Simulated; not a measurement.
# C2SiNH5, B3LYP: a self-consistent calculation at fixed positions

Program: an electronic-structure code (development build), plane waves with its own PAW datasets. The system is an isolated atom, molecule or cluster in a periodic box.

## Input

Lengths are in Å, energies in eV and positions fractional. Keys for the starting density, mixing and convergence are left out.

```yaml
crystal:
  lattice:
    - [12.00272, 0.0, 0.0]
    - [0.0, 13.621528, 0.0]
    - [0.0, 0.0, 9.742025]
  atoms:
    - { symbol: C, position: [0.496358892, 0.48726532, 0.442851579], spin: 0.25 }
    - { symbol: C, position: [0.454273368, 0.566557117, 0.42482218], spin: 0.25 }
    - { symbol: Si, position: [0.565534015, 0.364249416, 0.472516344], spin: 0.25 }
    - { symbol: "N", position: [0.404972671, 0.663232369, 0.402534411], spin: 0.25 }
    - { symbol: H, position: [0.678700019, 0.369026715, 0.440399092] }
    - { symbol: H, position: [0.549845314, 0.337213735, 0.613971916] }
    - { symbol: H, position: [0.511258012, 0.29313661, 0.386028084] }
    - { symbol: H, position: [0.434522005, 0.70686339, 0.480406976] }
    - { symbol: H, position: [0.321299981, 0.655063065, 0.424997148] }
kpoints:
  mp_grid: { grid: [1, 1, 1], shift: [0, 0, 0] }
magnetization:
  spin_polarized: true
scf:
  occupations: { method: fermi_dirac, width: 0.0669 }
hamiltonian:
  pseudopotentials: { kind: paw }
  xc: b3lyp
basis:
  ecutwfc: 420
total_charge: 1
```

## Result

- Free energy: -1601.1504 eV per cell, -177.9056 eV per atom (its zero depends on the PAW datasets)
- Valence electrons: 21
- k-points at the start of the run: 1
- Spin: collinear
- Total spin moment of the cell: about 1.0 μB

Electrons near each atom are the smooth valence density's integral over a sphere (radii in Å: C 1.06, Si 1.40, N 1.02, H 0.66). The spheres may overlap, only waves up to 11 Å⁻¹ are summed, and the values aren't ionic charges. The spin moments are the program's own, from other spheres that don't overlap.

| Atom | Electrons | Spin moment, μB |
|---|---|---|
| C 1 | 4.31 | 0.12 |
| C 2 | 4.50 | 0.05 |
| Si 3 | 4.21 | 0.00 |
| N 4 | 5.29 | 0.10 |
| H 5 | 0.77 | 0.01 |
| H 6 | 0.73 | 0.03 |
| H 7 | 0.74 | 0.01 |
| H 8 | 0.92 | 0.01 |
| H 9 | 0.90 | 0.00 |

Long-wave Fourier components of the smooth valence density, as its integral over the cell times exp(-iG·r), in electrons:

| h k l | d, Å | Re | Im |
|---|---|---|---|
| 0 1 0 | 13.621 | -14.2 | 1.69 |
| 1 0 0 | 12.003 | -17.9 | -2.28 |
| 0 0 1 | 9.742 | -17.6 | -7.13 |
| 1 1 0 | 9.005 | 17.7 | 0.04 |
| 1 -1 0 | 9.005 | 6.81 | 2.49 |
| 0 1 1 | 7.924 | 14.6 | 3.48 |
| 0 1 -1 | 7.924 | 9.49 | -6.10 |
| 1 0 1 | 7.564 | 13.0 | 7.70 |
| 1 0 -1 | 7.564 | 17.0 | -4.22 |
| 0 2 0 | 6.811 | 1.14 | -2.02 |
| 1 1 1 | 6.613 | -15.8 | -6.04 |
| 1 1 -1 | 6.613 | -14.0 | 6.11 |
| 1 -1 1 | 6.613 | -2.71 | -4.04 |
| 1 -1 -1 | 6.613 | -9.09 | 0.16 |

This state isn't known to be the ground state.
